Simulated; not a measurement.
# Te2Fe2Gd2, PBE: a self-consistent calculation at fixed positions

Program: an electronic-structure code (development build), plane waves with its own PAW datasets. The cell is a known structure type with other elements put in, at an estimated volume. It was generated, and needn't be a real material.

## Input

Lengths are in Å, energies in eV and positions fractional. Keys for the starting density, mixing and convergence are left out.

```yaml
crystal:
  lattice:
    - [4.14658734, 0.0, 0.0]
    - [0.0, 4.14658734, 0.0]
    - [0.0, 0.0, 8.88903499]
  atoms:
    - { symbol: Te, position: [0.0, 0.5, 0.6287] }
    - { symbol: Te, position: [0.5, 0.0, 0.3713] }
    - { symbol: Fe, position: [0.0, 0.0, 0.0] }
    - { symbol: Fe, position: [0.5, 0.5, 0.0] }
    - { symbol: Gd, position: [0.0, 0.5, 0.2734] }
    - { symbol: Gd, position: [0.5, 0.0, 0.7266] }
kpoints:
  mp_grid: { grid: [4, 4, 2], shift: [0.0, 0.0, 0.5] }
magnetization:
  spin_polarized: true
scf:
  occupations: { method: fermi_dirac, width: 0.0153 }
hamiltonian:
  pseudopotentials: { kind: paw }
  xc: pbe
basis:
  ecutwfc: 420
```

## Result

- Free energy: -41586.9100 eV per cell, -6931.1517 eV per atom (its zero depends on the PAW datasets)
- Energy extrapolated to zero smearing: -41586.9082 eV per cell
- Valence electrons: 100
- k-points at the start of the run: 6
- Spin: collinear
- Total spin moment of the cell: about -8.8 μB

Electrons near each atom are the smooth valence density's integral over a sphere (radii in Å: Te 1.40, Fe 1.40, Gd 1.40). The spheres may overlap, only waves up to 11 Å⁻¹ are summed, and the values aren't ionic charges. The spin moments are the program's own, from other spheres that don't overlap.

| Atom | Electrons | Spin moment, μB |
|---|---|---|
| Te 1 | 14.25 | 0.07 |
| Te 2 | 14.25 | 0.07 |
| Fe 3 | 15.06 | 2.85 |
| Fe 4 | 15.06 | 2.85 |
| Gd 5 | 15.74 | -7.07 |
| Gd 6 | 15.74 | -7.07 |

Long-wave Fourier components of the smooth valence density, as its integral over the cell times exp(-iG·r), in electrons:

| h k l | d, Å | Re | Im |
|---|---|---|---|
| 0 0 1 | 8.889 | 5.15 | 0.00 |
| 0 0 2 | 4.444 | 0.03 | 0.00 |
| 0 1 1 | 3.758 | 0.00 | 8.11 |
| 0 1 -1 | 3.758 | 0.00 | -8.11 |
| 1 0 1 | 3.758 | 0.00 | -8.11 |
| 1 0 -1 | 3.758 | 0.00 | 8.11 |
| 0 1 2 | 3.032 | 0.00 | 12.9 |
| 0 1 -2 | 3.032 | 0.00 | -12.9 |
| 1 0 2 | 3.032 | 0.00 | -12.9 |
| 1 0 -2 | 3.032 | 0.00 | 12.9 |
| 0 0 3 | 2.963 | 45.5 | 0.00 |
| 1 1 0 | 2.932 | -16.4 | 0.00 |
| 1 -1 0 | 2.932 | -16.4 | 0.00 |
| 1 1 1 | 2.784 | 36.6 | 0.00 |

This state isn't known to be the ground state.
